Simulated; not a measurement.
# Hf4Sn4Ni4, PBE: a self-consistent calculation at fixed positions

Program: an electronic-structure code (development build), plane waves with its own PAW datasets. The cell is strained, with displaced atoms. It was generated, and needn't be a real material.

## Input

Lengths are in Å, energies in eV and positions fractional. Keys for the starting density, mixing and convergence are left out.

```yaml
crystal:
  lattice:
    - [-3.284842, 3.209406, 5.96962]
    - [3.191106, -3.182336, 5.909217]
    - [3.030042, 2.987939, -0.016667]
  atoms:
    - { symbol: Hf, position: [0.135129, 0.120243, 0.500506] }
    - { symbol: Hf, position: [0.150837, 0.630522, 0.013025] }
    - { symbol: Hf, position: [0.603707, 0.131381, 0.021714] }
    - { symbol: Hf, position: [0.628252, 0.629894, 0.483941] }
    - { symbol: Sn, position: [0.00896, 0.988834, 0.002986] }
    - { symbol: Sn, position: [0.009097, 0.491121, 0.501463] }
    - { symbol: Sn, position: [0.502029, 0.984057, 0.523354] }
    - { symbol: Sn, position: [0.488116, 0.496384, 0.995039] }
    - { symbol: Ni, position: [0.257543, 0.25045, 0.006294] }
    - { symbol: Ni, position: [0.249398, 0.742248, 0.496848] }
    - { symbol: Ni, position: [0.734492, 0.240305, 0.493858] }
    - { symbol: Ni, position: [0.747744, 0.757611, 0.993444] }
kpoints:
  mp_grid: { grid: [3, 3, 4], shift: [0.5, 0.5, 0.5] }
magnetization:
  spin_polarized: false
scf:
  occupations: { method: fermi_dirac, width: 0.027 }
  lower_state_search: "off"
hamiltonian:
  pseudopotentials: { kind: paw }
  xc: pbe
basis:
  ecutwfc: 420
```

## Result

- Free energy: -110335.4006 eV per cell, -9194.6167 eV per atom (its zero depends on the PAW datasets)
- Energy extrapolated to zero smearing: -110335.3890 eV per cell
- Valence electrons: 232
- k-points at the start of the run: 18
- Spin: not polarised

Electrons near each atom are the smooth valence density's integral over a sphere (radii in Å: Hf 1.40, Sn 1.40, Ni 1.38). The spheres may overlap, only waves up to 11 Å⁻¹ are summed, and the values aren't ionic charges.

| Atom | Electrons |
|---|---|
| Hf 1 | 24.32 |
| Hf 2 | 24.47 |
| Hf 3 | 24.40 |
| Hf 4 | 24.30 |
| Sn 5 | 12.62 |
| Sn 6 | 12.57 |
| Sn 7 | 12.75 |
| Sn 8 | 12.76 |
| Ni 9 | 17.73 |
| Ni 10 | 17.80 |
| Ni 11 | 17.58 |
| Ni 12 | 17.60 |

Long-wave Fourier components of the smooth valence density, as the integral over the cell of the density times exp(-iG·r), in electrons:

| h k l | d, Å | Re | Im |
|---|---|---|---|
| 1 0 0 | 7.271 | -8.49 | -7.90 |
| 0 1 0 | 7.175 | 1.83 | 2.07 |
| 1 1 0 | 5.939 | 0.18 | 4.72 |
| 1 -1 0 | 4.549 | 0.39 | -0.72 |
| 0 0 1 | 4.255 | -0.03 | -5.75 |
| 1 0 -1 | 3.697 | -3.95 | -5.07 |
| 0 1 1 | 3.669 | -1.40 | 0.77 |
| 0 1 -1 | 3.650 | 0.39 | -2.26 |
| 2 1 0 | 3.649 | 5.53 | -9.41 |
| 1 0 1 | 3.648 | -2.21 | -3.29 |
| 2 0 0 | 3.635 | -25.4 | -78.8 |
| 1 2 0 | 3.612 | -1.08 | 1.84 |
| 0 2 0 | 3.587 | -24.3 | -74.0 |
| 1 1 -1 | 3.472 | -20.2 | 77.0 |

This state isn't known to be the ground state. Spin polarisation was switched off, and a magnetic state may lie much lower.
